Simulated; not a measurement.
# Pt2CdSr2, r2SCAN: a self-consistent calculation at fixed positions

Program: an electronic-structure code (development build), plane waves with its own PAW datasets. The cell is strained, with displaced atoms. It was generated, and needn't be a real material.

## Input

Lengths are in Å, energies in eV and positions fractional. Keys for the starting density, mixing and convergence are left out.

```yaml
crystal:
  lattice:
    - [-2.243771, 2.902445, 4.476711]
    - [4.514618, 0.001247, 0.012632]
    - [2.245395, 2.935245, -4.497095]
  atoms:
    - { symbol: Pt, position: [0.73438, 0.508474, 0.740299] }
    - { symbol: Pt, position: [0.273244, 0.509098, 0.274954] }
    - { symbol: Cd, position: [0.992863, 0.014729, 0.980068] }
    - { symbol: Sr, position: [0.710609, 0.196612, 0.312469] }
    - { symbol: Sr, position: [0.313228, 0.791426, 0.712339] }
kpoints:
  mp_grid: { grid: [4, 5, 4], shift: [0.0, 0.0, 0.0] }
magnetization:
  spin_polarized: false
scf:
  occupations: { method: cold, width: 0.0204 }
  lower_state_search: "off"
hamiltonian:
  pseudopotentials: { kind: paw }
  xc: r2scan
basis:
  ecutwfc: 500
```

## Result

- Free energy: -40455.8521 eV per cell, -8091.1704 eV per atom (its zero depends on the PAW datasets)
- Energy extrapolated to zero smearing: -40455.8521 eV per cell
- Valence electrons: 76
- k-points at the start of the run: 42
- Spin: not polarised

Electrons near each atom are the smooth valence density's integral over a sphere (radii in Å: Pt 1.40, Cd 1.40, Sr 1.40). The spheres may overlap, only waves up to 11 Å⁻¹ are summed, and the values aren't ionic charges.

| Atom | Electrons |
|---|---|
| Pt 1 | 17.07 |
| Pt 2 | 17.02 |
| Cd 3 | 18.93 |
| Sr 4 | 8.11 |
| Sr 5 | 8.11 |

Long-wave Fourier components of the smooth valence density, as its integral over the cell times exp(-iG·r), in electrons:

| h k l | d, Å | Re | Im |
|---|---|---|---|
| 0 0 1 | 4.911 | 9.22 | 2.62 |
| 1 0 0 | 4.880 | 8.82 | 1.17 |
| 1 0 -1 | 4.493 | 34.5 | -0.67 |
| 0 1 0 | 4.043 | -7.79 | 0.17 |
| 1 -1 -1 | 4.025 | -7.17 | -2.12 |
| 0 1 1 | 3.572 | 6.54 | 0.66 |
| 1 -1 0 | 3.570 | 6.72 | 3.39 |
| 1 0 1 | 2.919 | 1.25 | 2.36 |
| 0 1 -1 | 2.807 | 21.7 | -2.01 |
| 1 1 0 | 2.796 | 22.2 | -1.08 |
| 1 -1 -2 | 2.796 | 21.4 | -0.91 |
| 2 -1 -1 | 2.783 | 22.1 | 0.16 |
| 1 0 -2 | 2.673 | 16.7 | -2.13 |
| 2 0 -1 | 2.658 | 16.2 | -0.90 |

This state isn't known to be the ground state.
